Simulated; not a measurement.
# P2Eu2Cd2, a composed functional: a self-consistent calculation at fixed positions

Program: an electronic-structure code (development build), plane waves with its own PAW datasets. The cell is a known structure type with other elements put in, at an estimated volume. It was generated, and needn't be a real material.

## Input

Lengths are in Å, energies in eV and positions fractional. Keys for the starting density, mixing and convergence are left out.

```yaml
crystal:
  lattice:
    - [4.48004477, 0.0, 0.0]
    - [-2.24002238, 3.87983507, 0.0]
    - [0.0, 0.0, 8.57783609]
  atoms:
    - { symbol: P, position: [0.3333, 0.6667, 0.25] }
    - { symbol: P, position: [0.6666, 0.3333, 0.75] }
    - { symbol: Eu, position: [0.0, 0.0, 0.0], spin: 4.9 }
    - { symbol: Eu, position: [0.0, 0.0, 0.5], spin: 4.9 }
    - { symbol: Cd, position: [0.3333, 0.6667, 0.75] }
    - { symbol: Cd, position: [0.6666, 0.3333, 0.25] }
  symmetry: { detect: false, time_reversal: true }
kpoints:
  mp_grid: { grid: [3, 3, 1], shift: [0, 0, 0] }
magnetization:
  spin_polarized: true
scf:
  occupations: { method: gaussian, width: 0.0408 }
hamiltonian:
  pseudopotentials: { kind: paw }
  xc:
    exchange: pbe
    correlation: pbe
    exx: { coeff: 0.164, omega: 0.189 }
basis:
  ecutwfc: 420
```

## Result

- Free energy: -35565.0116 eV per cell, -5927.5019 eV per atom (its zero depends on the PAW datasets)
- Energy extrapolated to zero smearing: -35565.0114 eV per cell
- Valence electrons: 84
- k-points at the start of the run: 5
- Spin: collinear
- Total spin moment of the cell: about 14.2 μB

Electrons near each atom are the smooth valence density's integral over a sphere (radii in Å: P 1.39, Eu 1.40, Cd 1.40). The spheres may overlap, only waves up to 11 Å⁻¹ are summed, and the values aren't ionic charges. The spin moments are the program's own, from other spheres that don't overlap.

| Atom | Electrons | Spin moment, μB |
|---|---|---|
| P 1 | 4.46 | -0.05 |
| P 2 | 4.46 | -0.05 |
| Eu 3 | 14.82 | 6.95 |
| Eu 4 | 14.82 | 6.95 |
| Cd 5 | 18.91 | 0.00 |
| Cd 6 | 18.91 | 0.00 |

Long-wave Fourier components of the smooth valence density, as its integral over the cell times exp(-iG·r), in electrons:

| h k l | d, Å | Re | Im |
|---|---|---|---|
| 0 0 2 | 4.289 | -13.8 | 0.00 |
| 0 1 0 | 3.880 | 5.30 | 0.00 |
| 1 0 0 | 3.880 | 5.29 | -0.01 |
| 1 -1 0 | 3.880 | 5.30 | -0.01 |
| 0 1 1 | 3.535 | -21.4 | 0.00 |
| 0 1 -1 | 3.535 | 21.4 | 0.00 |
| 1 0 1 | 3.535 | 21.4 | 0.01 |
| 1 0 -1 | 3.535 | -21.4 | -0.01 |
| 1 -1 1 | 3.535 | -21.4 | -0.01 |
| 1 -1 -1 | 3.535 | 21.4 | 0.01 |
| 0 1 2 | 2.877 | 33.4 | 0.00 |
| 0 1 -2 | 2.877 | 33.4 | 0.00 |
| 1 0 2 | 2.877 | 33.4 | 0.00 |
| 1 0 -2 | 2.877 | 33.4 | 0.00 |

This state isn't known to be the ground state.
